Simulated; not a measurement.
# Fe4O6, a composed functional: a self-consistent calculation at fixed positions

Program: an electronic-structure code (development build), plane waves with its own PAW datasets. The cell matches entry 9000139 of the Crystallography Open Database, at 1.008 times its volume per atom.

## Input

Lengths are in Å, energies in eV and positions fractional. Keys for the starting density, mixing and convergence are left out.

```yaml
crystal:
  lattice:
    - [5.052055, 0.0, 0.0]
    - [-2.526027, 4.375212, 0.0]
    - [0.0, -2.916804, 4.603477]
  atoms:
    - { symbol: Fe, position: [0.3553, 0.7106, 0.0659] }
    - { symbol: Fe, position: [0.1447, 0.2894, 0.4341] }
    - { symbol: Fe, position: [0.6447, 0.2894, 0.9341] }
    - { symbol: Fe, position: [0.8553, 0.7106, 0.5659] }
    - { symbol: O, position: [0.5559, 0.5, 0.75] }
    - { symbol: O, position: [0.25, 0.8059, 0.75] }
    - { symbol: O, position: [0.9441, 0.1941, 0.75] }
    - { symbol: O, position: [0.4441, 0.5, 0.25] }
    - { symbol: O, position: [0.75, 0.1941, 0.25] }
    - { symbol: O, position: [0.0559, 0.8059, 0.25] }
kpoints:
  mp_grid: { grid: [3, 3, 2], shift: [0, 0, 0] }
magnetization:
  spin_polarized: false
scf:
  occupations: { method: fermi_dirac, width: 0.0294 }
hamiltonian:
  pseudopotentials: { kind: paw }
  xc:
    exchange: pbe
    correlation: pbe
    exx: [{ coeff: 0.177, omega: 0.917 }, { coeff: 0.063 }]
basis:
  ecutwfc: 420
```

## Result

The hybrid ran on the mesh above. Its free energy and density were then corrected to a 4×5×4 mesh, by adding the change that a PBE run showed between the two meshes.

- Free energy: -21313.8780 eV per cell, -2131.3878 eV per atom (its zero depends on the PAW datasets)
- Valence electrons: 100
- k-points at the start of the run: 8
- Spin: not polarised

Electrons near each atom are the smooth valence density's integral over a sphere (radii in Å: Fe 1.40, O 0.95). The spheres may overlap, only waves up to 11 Å⁻¹ are summed, and the values aren't ionic charges.

| Atom | Electrons |
|---|---|
| Fe 1 | 16.01 |
| Fe 2 | 16.01 |
| Fe 3 | 16.01 |
| Fe 4 | 16.01 |
| O 5 | 5.63 |
| O 6 | 5.63 |
| O 7 | 5.63 |
| O 8 | 5.63 |
| O 9 | 5.63 |
| O 10 | 5.63 |

Long-wave Fourier components of the smooth valence density, as its integral over the cell times exp(-iG·r), in electrons:

| h k l | d, Å | Re | Im |
|---|---|---|---|
| 0 1 0 | 3.696 | -15.2 | 0.00 |
| 1 0 -1 | 3.696 | -15.2 | 0.00 |
| 1 -1 1 | 3.696 | -15.2 | 0.00 |
| 1 -1 -1 | 2.710 | -34.9 | 0.00 |
| 0 1 -2 | 2.710 | -34.9 | 0.00 |
| 1 0 1 | 2.710 | -34.9 | 0.00 |
| 1 1 -1 | 2.526 | 29.3 | 0.00 |
| 1 -2 1 | 2.526 | 29.3 | 0.00 |
| 2 -1 0 | 2.526 | 29.3 | 0.00 |
| 0 0 2 | 2.302 | 4.37 | 0.00 |
| 1 1 0 | 2.215 | 17.1 | 0.00 |
| 1 1 -2 | 2.215 | -17.1 | 0.00 |
| 1 -2 0 | 2.215 | -17.1 | 0.00 |
| 1 -2 2 | 2.215 | 17.1 | 0.00 |

This state isn't known to be the ground state.
